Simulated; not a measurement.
# Ba4Ag8S8, a composed functional: a self-consistent calculation at fixed positions

Program: an electronic-structure code (development build), plane waves with its own PAW datasets. The cell is strained, with displaced atoms. It was generated, and needn't be a real material.

## Input

Lengths are in Å, energies in eV and positions fractional. Keys for the starting density, mixing and convergence are left out.

```yaml
crystal:
  lattice:
    - [6.487022, 3.769664, 0.018192]
    - [-4.35377, 7.589712, -0.029099]
    - [4.358804, -0.024649, 7.182436]
  atoms:
    - { symbol: Ba, position: [0.022846, 0.002439, 0.997726] }
    - { symbol: Ba, position: [0.998664, 0.507407, 0.000949] }
    - { symbol: Ba, position: [0.499111, 0.253905, 0.999933] }
    - { symbol: Ba, position: [0.490586, 0.736407, 0.98531] }
    - { symbol: Ag, position: [0.351022, 0.148027, 0.62157] }
    - { symbol: Ag, position: [0.368602, 0.660057, 0.62247] }
    - { symbol: Ag, position: [0.862783, 0.400866, 0.631615] }
    - { symbol: Ag, position: [0.8517, 0.891956, 0.621497] }
    - { symbol: Ag, position: [0.154313, 0.079747, 0.372479] }
    - { symbol: Ag, position: [0.13737, 0.606237, 0.375408] }
    - { symbol: Ag, position: [0.65079, 0.34514, 0.377392] }
    - { symbol: Ag, position: [0.634241, 0.846584, 0.38345] }
    - { symbol: S, position: [0.041492, 0.306187, 0.256852] }
    - { symbol: S, position: [0.047172, 0.807697, 0.251057] }
    - { symbol: S, position: [0.533498, 0.069534, 0.253977] }
    - { symbol: S, position: [0.522646, 0.572892, 0.26607] }
    - { symbol: S, position: [0.462139, 0.441212, 0.738049] }
    - { symbol: S, position: [0.451422, 0.919786, 0.756201] }
    - { symbol: S, position: [0.962499, 0.177282, 0.735869] }
    - { symbol: S, position: [0.94306, 0.685937, 0.749229] }
kpoints:
  mp_grid: { grid: [3, 2, 3], shift: [0.0, 0.5, 0.0] }
magnetization:
  spin_polarized: false
scf:
  occupations: { method: fermi_dirac }
  lower_state_search: "off"
hamiltonian:
  pseudopotentials: { kind: paw }
  xc:
    exchange: { pbe: { weight: 1.0, kappa: 0.676, mu: 0.1544 } }
    correlation: pbesol
basis:
  ecutwfc: 420
```

## Result

- Free energy: -91086.4973 eV per cell, -4554.3249 eV per atom (its zero depends on the PAW datasets)
- Energy extrapolated to zero smearing: -91086.4971 eV per cell
- Valence electrons: 240
- k-points at the start of the run: 9
- Spin: not polarised

Electrons near each atom are the smooth valence density's integral over a sphere (radii in Å: Ba 1.40, Ag 1.40, S 1.32). The spheres may overlap, only waves up to 11 Å⁻¹ are summed, and the values aren't ionic charges.

| Atom | Electrons |
|---|---|
| Ba 1 | 7.41 |
| Ba 2 | 7.39 |
| Ba 3 | 7.39 |
| Ba 4 | 7.45 |
| Ag 5 | 17.99 |
| Ag 6 | 18.09 |
| Ag 7 | 18.02 |
| Ag 8 | 18.03 |
| Ag 9 | 18.05 |
| Ag 10 | 18.05 |
| Ag 11 | 18.01 |
| Ag 12 | 17.99 |
| S 13 | 5.31 |
| S 14 | 5.37 |
| S 15 | 5.30 |
| S 16 | 5.33 |
| S 17 | 5.35 |
| S 18 | 5.39 |
| S 19 | 5.33 |
| S 20 | 5.32 |

Long-wave Fourier components of the smooth valence density, as the integral over the cell of the density times exp(-iG·r), in electrons:

| h k l | d, Å | Re | Im |
|---|---|---|---|
| 0 1 0 | 8.353 | 1.42 | 5.08 |
| 0 0 1 | 7.166 | -69.8 | 1.23 |
| 1 0 1 | 6.660 | -1.27 | -2.41 |
| 1 0 0 | 6.634 | -1.38 | -2.38 |
| 0 1 -1 | 6.474 | -1.41 | -1.22 |
| 1 1 0 | 5.602 | 0.50 | -6.26 |
| 1 -1 1 | 5.580 | -3.04 | 3.01 |
| 1 1 1 | 4.901 | 4.59 | -0.66 |
| 1 -1 0 | 4.865 | -1.74 | -3.79 |
| 0 1 1 | 4.780 | -2.89 | -4.00 |
| 0 2 -1 | 4.192 | 4.32 | -0.12 |
| 0 2 0 | 4.176 | -3.03 | -0.56 |
| 1 -1 2 | 4.051 | 4.34 | -3.48 |
| 1 1 -1 | 4.047 | -1.47 | 4.12 |

This state isn't known to be the ground state.
